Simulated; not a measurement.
# Ni2TbGe2, r2SCAN: a self-consistent calculation at fixed positions

Program: an electronic-structure code (development build), plane waves with its own PAW datasets. The cell is a known structure type with other elements put in, at an estimated volume. It was generated, and needn't be a real material.

## Input

Lengths are in Å, energies in eV and positions fractional. Keys for the starting density, mixing and convergence are left out.

```yaml
crystal:
  lattice:
    - [0.0, 4.07445449, 0.0]
    - [4.07445449, 0.0, 0.0]
    - [2.03722775, 2.03722775, -4.91034618]
  atoms:
    - { symbol: Ni, position: [0.75, 0.25, 0.5] }
    - { symbol: Ni, position: [0.25, 0.75, 0.5] }
    - { symbol: Tb, position: [0.0, 0.0, 0.0] }
    - { symbol: Ge, position: [0.372, 0.372, 0.256] }
    - { symbol: Ge, position: [0.628, 0.628, 0.744] }
kpoints:
  mp_grid: { grid: [5, 5, 4], shift: [0.0, 0.0, 0.0] }
magnetization:
  spin_polarized: false
scf:
  occupations: { method: fermi_dirac }
  lower_state_search: standard
hamiltonian:
  pseudopotentials: { kind: paw }
  xc: r2scan
basis:
  ecutwfc: 500
```

## Result

- Free energy: -30251.1414 eV per cell, -6050.2283 eV per atom (its zero depends on the PAW datasets)
- Energy extrapolated to zero smearing: -30251.0430 eV per cell
- Valence electrons: 83
- k-points at the start of the run: 33
- Spin: not polarised

Electrons near each atom are the smooth valence density's integral over a sphere (radii in Å: Ni 1.38, Tb 1.40, Ge 1.40). The spheres may overlap, only waves up to 11 Å⁻¹ are summed, and the values aren't ionic charges.

| Atom | Electrons |
|---|---|
| Ni 1 | 17.82 |
| Ni 2 | 17.82 |
| Tb 3 | 16.81 |
| Ge 4 | 13.31 |
| Ge 5 | 13.31 |

Long-wave Fourier components of the smooth valence density, as its integral over the cell times exp(-iG·r), in electrons:

| h k l | d, Å | Re | Im |
|---|---|---|---|
| 0 0 1 | 4.910 | -17.8 | 0.00 |
| 0 1 0 | 3.763 | -1.62 | 0.00 |
| 1 0 0 | 3.763 | -1.62 | 0.00 |
| 0 1 1 | 3.763 | -1.63 | 0.00 |
| 1 0 1 | 3.763 | -1.63 | 0.00 |
| 1 -1 0 | 2.881 | 3.30 | 0.00 |
| 1 1 1 | 2.881 | 3.31 | 0.00 |
| 0 1 2 | 2.552 | 23.1 | 0.00 |
| 1 0 2 | 2.552 | 23.1 | 0.00 |
| 0 1 -1 | 2.552 | 23.2 | 0.00 |
| 1 0 -1 | 2.552 | 23.2 | 0.00 |
| 1 -1 1 | 2.485 | 33.8 | 0.00 |
| 1 -1 -1 | 2.485 | 33.8 | 0.00 |
| 1 1 0 | 2.485 | 33.8 | 0.00 |

This state isn't known to be the ground state.
